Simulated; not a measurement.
# CuCd2, PBE0: a self-consistent calculation at fixed positions

Program: an electronic-structure code (development build), plane waves with its own PAW datasets. The cell is a known structure type with other elements put in, at an estimated volume. It was generated, and needn't be a real material.

## Input

Lengths are in Å, energies in eV and positions fractional. Keys for the starting density, mixing and convergence are left out.

```yaml
crystal:
  lattice:
    - [0.0, 3.464177, 0.0]
    - [3.464177, 0.0, 0.0]
    - [1.732089, 1.732089, -6.014872]
  atoms:
    - { symbol: Cu, position: [0.0, 0.0, 0.0] }
    - { symbol: Cd, position: [0.34, 0.34, 0.32] }
    - { symbol: Cd, position: [0.66, 0.66, 0.68] }
kpoints:
  mp_grid: { grid: [4, 4, 2], shift: [0, 0, 0] }
magnetization:
  spin_polarized: false
scf:
  occupations: { method: fermi_dirac, width: 0.0369 }
hamiltonian:
  pseudopotentials: { kind: paw }
  xc: pbe0
basis:
  ecutwfc: 420
```

## Result

The hybrid ran on the mesh above. Its free energy and density were then corrected to a 5×5×3 mesh, by adding the change that a PBE run showed between the two meshes.

- Free energy: -23138.3638 eV per cell, -7712.7879 eV per atom (its zero depends on the PAW datasets)
- Valence electrons: 59
- k-points at the start of the run: 14
- Spin: not polarised

Electrons near each atom are the smooth valence density's integral over a sphere (radii in Å: Cu 1.40, Cd 1.40). The spheres may overlap, only waves up to 11 Å⁻¹ are summed, and the values aren't ionic charges.

| Atom | Electrons |
|---|---|
| Cu 1 | 18.04 |
| Cd 2 | 18.58 |
| Cd 3 | 18.58 |

Long-wave Fourier components of the smooth valence density, as its integral over the cell times exp(-iG·r), in electrons:

| h k l | d, Å | Re | Im |
|---|---|---|---|
| 0 0 1 | 6.015 | 2.45 | 0.00 |
| 0 1 0 | 3.329 | -0.11 | 0.00 |
| 1 0 0 | 3.329 | -0.11 | 0.00 |
| 0 1 1 | 3.329 | -0.11 | 0.00 |
| 1 0 1 | 3.329 | -0.11 | 0.00 |
| 0 0 2 | 3.007 | -2.54 | 0.00 |
| 0 1 -1 | 2.621 | 37.8 | 0.00 |
| 1 0 -1 | 2.621 | 37.8 | 0.00 |
| 0 1 2 | 2.621 | 37.8 | 0.00 |
| 1 0 2 | 2.621 | 37.8 | 0.00 |
| 1 1 1 | 2.450 | 36.1 | 0.00 |
| 1 -1 0 | 2.450 | 36.1 | 0.00 |
| 1 1 0 | 2.269 | 3.47 | 0.00 |
| 1 1 2 | 2.269 | 3.47 | 0.00 |

This state isn't known to be the ground state.
